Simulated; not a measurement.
# Al3Na4, r2SCAN: a self-consistent calculation at fixed positions

Program: an electronic-structure code (development build), plane waves with its own PAW datasets. The cell is a crystal's, with a point defect. It was generated, and needn't be a real material.

## Input

Lengths are in Å, energies in eV and positions fractional. Keys for the starting density, mixing and convergence are left out.

```yaml
crystal:
  lattice:
    - [4.102937, 3.910775, 0.004091]
    - [4.139484, -3.950224, 0.050294]
    - [-0.026735, 0.024517, -4.188008]
  atoms:
    - { symbol: Al, position: [0.258769, 0.273791, 0.540414] }
    - { symbol: Al, position: [0.746677, 0.755625, 0.495733] }
    - { symbol: Na, position: [0.523413, 0.996953, 0.939309] }
    - { symbol: Na, position: [0.027427, 0.463781, 0.007772] }
    - { symbol: Al, position: [0.959384, 0.990114, 0.002914] }
    - { symbol: Na, position: [0.2032, 0.823248, 0.486993] }
    - { symbol: Na, position: [0.746662, 0.246866, 0.508069] }
kpoints:
  mp_grid: { grid: [3, 3, 4], shift: [0.5, 0.0, 0.0] }
magnetization:
  spin_polarized: false
scf:
  occupations: { method: methfessel_paxton, width: 0.0658 }
  lower_state_search: "off"
hamiltonian:
  pseudopotentials: { kind: paw }
  xc: r2scan
basis:
  ecutwfc: 500
```

## Result

- Free energy: -7570.4399 eV per cell, -1081.4914 eV per atom (its zero depends on the PAW datasets)
- Energy extrapolated to zero smearing: -7570.4388 eV per cell
- Valence electrons: 45
- k-points at the start of the run: 19
- Spin: not polarised

Electrons near each atom are the smooth valence density's integral over a sphere (radii in Å: Al 1.40, Na 1.40). The spheres may overlap, only waves up to 11 Å⁻¹ are summed, and the values aren't ionic charges.

| Atom | Electrons |
|---|---|
| Al 1 | 1.94 |
| Al 2 | 1.99 |
| Na 3 | 8.62 |
| Na 4 | 8.55 |
| Al 5 | 2.13 |
| Na 6 | 8.62 |
| Na 7 | 8.58 |

Long-wave Fourier components of the smooth valence density, as its integral over the cell times exp(-iG·r), in electrons:

| h k l | d, Å | Re | Im |
|---|---|---|---|
| 0 1 0 | 5.715 | 5.73 | -2.36 |
| 1 0 0 | 5.662 | 3.90 | 0.66 |
| 0 0 1 | 4.188 | -1.75 | 2.46 |
| 1 1 0 | 4.121 | -1.34 | 0.30 |
| 1 -1 0 | 3.930 | -23.1 | -0.54 |
| 0 1 -1 | 3.406 | -3.61 | -3.35 |
| 1 0 -1 | 3.368 | 0.54 | 2.68 |
| 1 0 1 | 3.366 | -1.68 | -3.46 |
| 0 1 1 | 3.350 | -1.76 | 1.91 |
| 1 1 -1 | 2.956 | -24.0 | 3.69 |
| 1 1 1 | 2.918 | -24.8 | -1.12 |
| 1 -1 1 | 2.882 | -1.65 | 6.06 |
| 0 2 0 | 2.857 | 1.63 | 8.12 |
| 1 -1 -1 | 2.849 | -0.29 | 9.89 |

This state isn't known to be the ground state.
